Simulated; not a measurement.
# Ir6Hf2B8, LDA: a self-consistent calculation at fixed positions

Program: an electronic-structure code (development build), plane waves with its own PAW datasets. The cell is strained, with displaced atoms. It was generated, and needn't be a real material.

## Input

Lengths are in Å, energies in eV and positions fractional. Keys for the starting density, mixing and convergence are left out.

```yaml
crystal:
  lattice:
    - [7.311158, 0.026907, 0.05057]
    - [-3.632277, 6.279272, -0.058573]
    - [0.023362, -0.017757, 3.336445]
  atoms:
    - { symbol: Ir, position: [0.084568, 0.336639, 0.242076] }
    - { symbol: Ir, position: [0.74642, 0.072886, 0.749428] }
    - { symbol: Ir, position: [0.66182, 0.748892, 0.258749] }
    - { symbol: Ir, position: [0.933392, 0.696518, 0.759403] }
    - { symbol: Ir, position: [0.26176, 0.914909, 0.242722] }
    - { symbol: Ir, position: [0.330623, 0.247086, 0.760037] }
    - { symbol: Hf, position: [0.347243, 0.687723, 0.753137] }
    - { symbol: Hf, position: [0.657358, 0.33352, 0.238872] }
    - { symbol: B, position: [0.001208, 0.004313, 0.018466] }
    - { symbol: B, position: [0.992591, 3.0e-05, 0.475661] }
    - { symbol: B, position: [0.414084, 0.459309, 0.269958] }
    - { symbol: B, position: [0.967579, 0.40002, 0.762207] }
    - { symbol: B, position: [0.547328, 0.9575, 0.244368] }
    - { symbol: B, position: [0.586472, 0.535642, 0.735388] }
    - { symbol: B, position: [0.038899, 0.594975, 0.23468] }
    - { symbol: B, position: [0.420405, 0.032199, 0.758497] }
kpoints:
  mp_grid: { grid: [3, 3, 5], shift: [0.5, 0.0, 0.0] }
magnetization:
  spin_polarized: false
scf:
  occupations: { method: fermi_dirac }
  lower_state_search: "off"
hamiltonian:
  pseudopotentials: { kind: paw }
  xc: lda
basis:
  ecutwfc: 420
```

## Result

- Free energy: -102137.1999 eV per cell, -6383.5750 eV per atom (its zero depends on the PAW datasets)
- Energy extrapolated to zero smearing: -102137.1367 eV per cell
- Valence electrons: 178
- k-points at the start of the run: 23
- Spin: not polarised

Electrons near each atom are the smooth valence density's integral over a sphere (radii in Å: Ir 1.40, Hf 1.40, B 1.15). The spheres may overlap, only waves up to 11 Å⁻¹ are summed, and the values aren't ionic charges.

| Atom | Electrons |
|---|---|
| Ir 1 | 16.89 |
| Ir 2 | 16.79 |
| Ir 3 | 16.95 |
| Ir 4 | 16.72 |
| Ir 5 | 17.22 |
| Ir 6 | 16.94 |
| Hf 7 | 24.75 |
| Hf 8 | 24.55 |
| B 9 | 3.57 |
| B 10 | 3.54 |
| B 11 | 3.73 |
| B 12 | 3.56 |
| B 13 | 3.88 |
| B 14 | 3.64 |
| B 15 | 3.61 |
| B 16 | 4.00 |

Long-wave Fourier components of the smooth valence density, as its integral over the cell times exp(-iG·r), in electrons:

| h k l | d, Å | Re | Im |
|---|---|---|---|
| 1 0 0 | 6.342 | -15.4 | -1.90 |
| 1 -1 0 | 6.301 | -10.7 | 0.10 |
| 0 1 0 | 6.292 | -6.02 | 3.68 |
| 2 -1 0 | 3.655 | 10.0 | 3.17 |
| 1 1 0 | 3.650 | 10.4 | -1.16 |
| 1 -2 0 | 3.627 | 9.06 | 3.55 |
| 0 0 1 | 3.336 | 3.53 | -0.44 |
| 2 0 0 | 3.171 | -22.9 | 0.09 |
| 2 -2 0 | 3.150 | -30.2 | -2.45 |
| 0 2 0 | 3.146 | -34.8 | 6.22 |
| 1 -1 1 | 2.970 | -17.1 | -1.71 |
| 1 0 1 | 2.961 | 16.3 | -0.19 |
| 0 1 -1 | 2.961 | 17.4 | -5.70 |
| 1 0 -1 | 2.944 | -15.4 | -1.53 |

This state isn't known to be the ground state.
